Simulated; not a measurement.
# Mo2Te4, PBE with spin-orbit coupling: a self-consistent calculation at fixed positions

Program: an electronic-structure code (development build), plane waves with its own PAW datasets. The cell is strained, with displaced atoms. It was generated, and needn't be a real material.

## Input

Lengths are in Å, energies in eV and positions fractional. Keys for the starting density, mixing and convergence are left out.

```yaml
crystal:
  lattice:
    - [1.763991, 2.911138, 0.068782]
    - [-1.752308, 2.904393, 0.086783]
    - [-0.07143, 0.356404, 14.132415]
  atoms:
    - { symbol: Mo, position: [0.304982, 0.353475, 0.255884], spin: 2, spin_axis: [-0.00505, 0.02521, 0.99967] }
    - { symbol: Mo, position: [0.668061, 0.713606, 0.750657], spin: 2, spin_axis: [-0.00505, 0.02521, 0.99967] }
    - { symbol: Te, position: [0.337063, 0.317502, 0.629773] }
    - { symbol: Te, position: [0.665258, 0.646677, 0.124248] }
    - { symbol: Te, position: [0.328802, 0.347631, 0.879988] }
    - { symbol: Te, position: [0.661072, 0.63658, 0.384735] }
kpoints:
  mp_grid: { grid: [6, 6, 2], shift: [0.5, 0.0, 0.5] }
magnetization:
  noncollinear: true
  spin_orbit: true
scf:
  occupations: { method: fermi_dirac }
hamiltonian:
  pseudopotentials: { kind: paw_fr }
  xc: pbe
basis:
  ecutwfc: 420
```

## Result

- Free energy: -37845.6993 eV per cell, -6307.6166 eV per atom (its zero depends on the PAW datasets)
- Energy extrapolated to zero smearing: -37845.6956 eV per cell
- Valence electrons: 92
- k-points at the start of the run: 72
- Spin: spinor wavefunctions, with every site's spin moment under 0.01 μB

Electrons near each atom are the smooth valence density's integral over a sphere (radii in Å: Mo 1.40, Te 1.40). The spheres may overlap, only waves up to 11 Å⁻¹ are summed, and the values aren't ionic charges.

| Atom | Electrons |
|---|---|
| Mo 1 | 12.76 |
| Mo 2 | 12.90 |
| Te 3 | 14.37 |
| Te 4 | 14.25 |
| Te 5 | 14.26 |
| Te 6 | 14.26 |

Long-wave Fourier components of the smooth valence density, as its integral over the cell times exp(-iG·r), in electrons:

| h k l | d, Å | Re | Im |
|---|---|---|---|
| 0 0 1 | 14.117 | -0.37 | 0.72 |
| 0 0 2 | 7.059 | -22.9 | 0.91 |
| 0 0 3 | 4.706 | 1.05 | -1.70 |
| 0 0 4 | 3.529 | -24.2 | 3.51 |
| 1 0 0 | 3.014 | -25.7 | -0.77 |
| 0 1 0 | 3.002 | -27.6 | -0.24 |
| 1 0 1 | 2.958 | 8.92 | -1.60 |
| 0 1 1 | 2.958 | 7.19 | 4.93 |
| 1 0 -1 | 2.937 | -7.84 | 0.72 |
| 0 1 -1 | 2.916 | -8.18 | -3.84 |
| 1 1 0 | 2.905 | -25.0 | -0.25 |
| 1 1 1 | 2.875 | -11.2 | -2.70 |
| 0 0 5 | 2.824 | -1.64 | -1.99 |
| 1 1 -1 | 2.817 | 11.5 | 4.72 |

This state isn't known to be the ground state.
